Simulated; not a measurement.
# Nd3GaN, r2SCAN: a self-consistent calculation at fixed positions

Program: an electronic-structure code (development build), plane waves with its own PAW datasets. The cell is strained, with displaced atoms. It was generated, and needn't be a real material.

## Input

Lengths are in Å, energies in eV and positions fractional. Keys for the starting density, mixing and convergence are left out.

```yaml
crystal:
  lattice:
    - [5.082375, -0.012545, -0.028496]
    - [-0.012545, 5.095451, 0.019113]
    - [-0.028496, 0.019113, 5.107957]
  atoms:
    - { symbol: Nd, position: [0.002039, 0.469195, 0.494127] }
    - { symbol: Nd, position: [0.502647, 0.017015, 0.483215] }
    - { symbol: Nd, position: [0.508175, 0.486244, 0.012214] }
    - { symbol: Ga, position: [0.493948, 0.515071, 0.508768] }
    - { symbol: "N", position: [0.005966, 0.977482, 0.000741] }
kpoints:
  mp_grid: { grid: [4, 4, 4], shift: [0.0, 0.5, 0.0] }
magnetization:
  spin_polarized: false
scf:
  occupations: { method: fermi_dirac }
  lower_state_search: standard
hamiltonian:
  pseudopotentials: { kind: paw }
  xc: r2scan
basis:
  ecutwfc: 500
```

## Result

- Free energy: -26196.9447 eV per cell, -5239.3889 eV per atom (its zero depends on the PAW datasets)
- Energy extrapolated to zero smearing: -26196.5025 eV per cell
- Valence electrons: 60
- k-points at the start of the run: 32
- Spin: not polarised

Electrons near each atom are the smooth valence density's integral over a sphere (radii in Å: Nd 1.40, Ga 1.40, N 1.02). The spheres may overlap, only waves up to 11 Å⁻¹ are summed, and the values aren't ionic charges.

| Atom | Electrons |
|---|---|
| Nd 1 | 11.74 |
| Nd 2 | 11.74 |
| Nd 3 | 11.73 |
| Ga 4 | 13.13 |
| N 5 | 4.26 |

Long-wave Fourier components of the smooth valence density, as its integral over the cell times exp(-iG·r), in electrons:

| h k l | d, Å | Re | Im |
|---|---|---|---|
| 0 0 1 | 5.108 | -17.3 | -1.67 |
| 0 1 0 | 5.095 | -17.1 | -2.28 |
| 1 0 0 | 5.082 | -17.3 | -0.04 |
| 1 0 -1 | 3.623 | 6.16 | 0.01 |
| 0 1 1 | 3.621 | 5.90 | 0.84 |
| 1 -1 0 | 3.607 | 6.24 | 0.42 |
| 0 1 -1 | 3.594 | 6.42 | 1.82 |
| 1 1 0 | 3.590 | 6.42 | -0.29 |
| 1 0 1 | 3.583 | 6.29 | 1.21 |
| 1 -1 -1 | 2.965 | 13.6 | -4.31 |
| 1 1 -1 | 2.941 | 13.2 | 0.54 |
| 1 1 1 | 2.933 | 13.3 | 2.31 |
| 1 -1 1 | 2.928 | 13.0 | -2.50 |
| 0 0 2 | 2.554 | 26.3 | -0.16 |

This state isn't known to be the ground state.
